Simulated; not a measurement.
# Sr2Si2Ge2, PBE: a self-consistent calculation at fixed positions

Program: an electronic-structure code (development build), plane waves with its own PAW datasets. The cell is a known structure type with other elements put in, at an estimated volume. It was generated, and needn't be a real material.

## Input

Lengths are in Å, energies in eV and positions fractional. Keys for the starting density, mixing and convergence are left out.

```yaml
crystal:
  lattice:
    - [4.394608, 0.0, 0.0]
    - [0.0, 4.394608, 0.0]
    - [0.0, 0.0, 7.512202]
  atoms:
    - { symbol: Sr, position: [0.0, 0.5, 0.168] }
    - { symbol: Sr, position: [0.5, 0.0, 0.832] }
    - { symbol: Si, position: [0.0, 0.0, 0.0] }
    - { symbol: Si, position: [0.5, 0.5, 0.0] }
    - { symbol: Ge, position: [0.0, 0.5, 0.708] }
    - { symbol: Ge, position: [0.5, 0.0, 0.292] }
kpoints:
  mp_grid: { grid: [4, 4, 3], shift: [0.0, 0.0, 0.0] }
magnetization:
  spin_polarized: false
scf:
  occupations: { method: fermi_dirac }
  lower_state_search: "off"
hamiltonian:
  pseudopotentials: { kind: paw }
  xc: pbe
basis:
  ecutwfc: 420
```

## Result

- Free energy: -16944.3179 eV per cell, -2824.0530 eV per atom (its zero depends on the PAW datasets)
- Energy extrapolated to zero smearing: -16944.2751 eV per cell
- Valence electrons: 56
- k-points at the start of the run: 12
- Spin: not polarised

Electrons near each atom are the smooth valence density's integral over a sphere (radii in Å: Sr 1.40, Si 1.40, Ge 1.40). The spheres may overlap, only waves up to 11 Å⁻¹ are summed, and the values aren't ionic charges.

| Atom | Electrons |
|---|---|
| Sr 1 | 8.58 |
| Sr 2 | 8.58 |
| Si 3 | 3.54 |
| Si 4 | 3.54 |
| Ge 5 | 12.59 |
| Ge 6 | 12.59 |

Long-wave Fourier components of the smooth valence density, as its integral over the cell times exp(-iG·r), in electrons:

| h k l | d, Å | Re | Im |
|---|---|---|---|
| 0 0 1 | 7.512 | 8.34 | 0.00 |
| 0 1 1 | 3.793 | 0.00 | -10.6 |
| 0 1 -1 | 3.793 | 0.00 | 10.6 |
| 1 0 1 | 3.793 | 0.00 | 10.6 |
| 1 0 -1 | 3.793 | 0.00 | -10.6 |
| 0 0 2 | 3.756 | -21.1 | 0.00 |
| 1 1 0 | 3.107 | -26.7 | 0.00 |
| 1 -1 0 | 3.107 | -26.7 | 0.00 |
| 1 1 1 | 2.872 | 2.33 | 0.00 |
| 1 1 -1 | 2.872 | 2.33 | 0.00 |
| 1 -1 1 | 2.872 | 2.33 | 0.00 |
| 1 -1 -1 | 2.872 | 2.33 | 0.00 |
| 0 1 2 | 2.855 | 0.00 | 16.9 |
| 0 1 -2 | 2.855 | 0.00 | -16.9 |

This state isn't known to be the ground state.
